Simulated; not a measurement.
# TeAg2V3H6, r2SCAN: a self-consistent calculation at fixed positions

Program: an electronic-structure code (development build), plane waves with its own PAW datasets. The cell is a known structure type with other elements put in, then strained and with its atoms displaced. It was generated, and needn't be a real material.

## Input

Lengths are in Å, energies in eV and positions fractional. Keys for the starting density, mixing and convergence are left out.

```yaml
crystal:
  lattice:
    - [2.375209, 4.110075, 0.000978]
    - [-2.371589, 4.107985, -0.000967]
    - [0.00282, 9.0e-06, 6.877757]
  atoms:
    - { symbol: Te, position: [0.987158, 0.014402, 0.01167] }
    - { symbol: Ag, position: [0.346689, 0.338633, 0.007088] }
    - { symbol: Ag, position: [0.661236, 0.671768, 0.994528] }
    - { symbol: V, position: [0.34269, 0.653146, 0.494181] }
    - { symbol: V, position: [0.673772, 0.982699, 0.486773] }
    - { symbol: V, position: [0.993239, 0.352522, 0.50466] }
    - { symbol: H, position: [0.658523, 0.674286, 0.320672] }
    - { symbol: H, position: [0.670432, 0.655576, 0.683399] }
    - { symbol: H, position: [0.335949, 0.330633, 0.308535] }
    - { symbol: H, position: [0.313529, 0.339346, 0.695837] }
    - { symbol: H, position: [0.018152, 0.988658, 0.320374] }
    - { symbol: H, position: [0.001073, 0.029882, 0.675515] }
kpoints:
  mp_grid: { grid: [5, 5, 3], shift: [0.5, 0.0, 0.5] }
magnetization:
  spin_polarized: false
scf:
  occupations: { method: cold, width: 0.0681 }
  lower_state_search: "off"
hamiltonian:
  pseudopotentials: { kind: paw }
  xc: r2scan
basis:
  ecutwfc: 500
```

## Result

- Free energy: -31046.3107 eV per cell, -2587.1926 eV per atom (its zero depends on the PAW datasets)
- Energy extrapolated to zero smearing: -31046.3104 eV per cell
- Valence electrons: 99
- k-points at the start of the run: 38
- Spin: not polarised

Electrons near each atom are the smooth valence density's integral over a sphere (radii in Å: Te 1.40, Ag 1.40, V 1.40, H 0.66). The spheres may overlap, only waves up to 11 Å⁻¹ are summed, and the values aren't ionic charges.

| Atom | Electrons |
|---|---|
| Te 1 | 14.29 |
| Ag 2 | 18.23 |
| Ag 3 | 18.21 |
| V 4 | 12.16 |
| V 5 | 12.14 |
| V 6 | 12.22 |
| H 7 | 0.68 |
| H 8 | 0.66 |
| H 9 | 0.66 |
| H 10 | 0.63 |
| H 11 | 0.66 |
| H 12 | 0.64 |

Long-wave Fourier components of the smooth valence density, as its integral over the cell times exp(-iG·r), in electrons:

| h k l | d, Å | Re | Im |
|---|---|---|---|
| 0 0 1 | 6.878 | 11.4 | -2.26 |
| 1 0 0 | 4.112 | -4.94 | 2.17 |
| 1 1 0 | 4.109 | -3.01 | 0.75 |
| 0 1 0 | 4.109 | -5.28 | 0.65 |
| 1 0 1 | 3.530 | -5.36 | 0.65 |
| 0 1 -1 | 3.528 | -1.55 | -0.23 |
| 1 0 -1 | 3.528 | -4.31 | 0.05 |
| 1 1 1 | 3.527 | 1.18 | -0.36 |
| 1 1 -1 | 3.527 | -2.82 | 1.40 |
| 0 1 1 | 3.526 | -2.00 | -3.30 |
| 0 0 2 | 3.439 | 62.3 | -0.11 |
| 1 0 2 | 2.639 | -6.25 | -0.68 |
| 0 1 -2 | 2.638 | -1.67 | 0.60 |
| 1 1 2 | 2.637 | -2.59 | -0.46 |

This state isn't known to be the ground state.
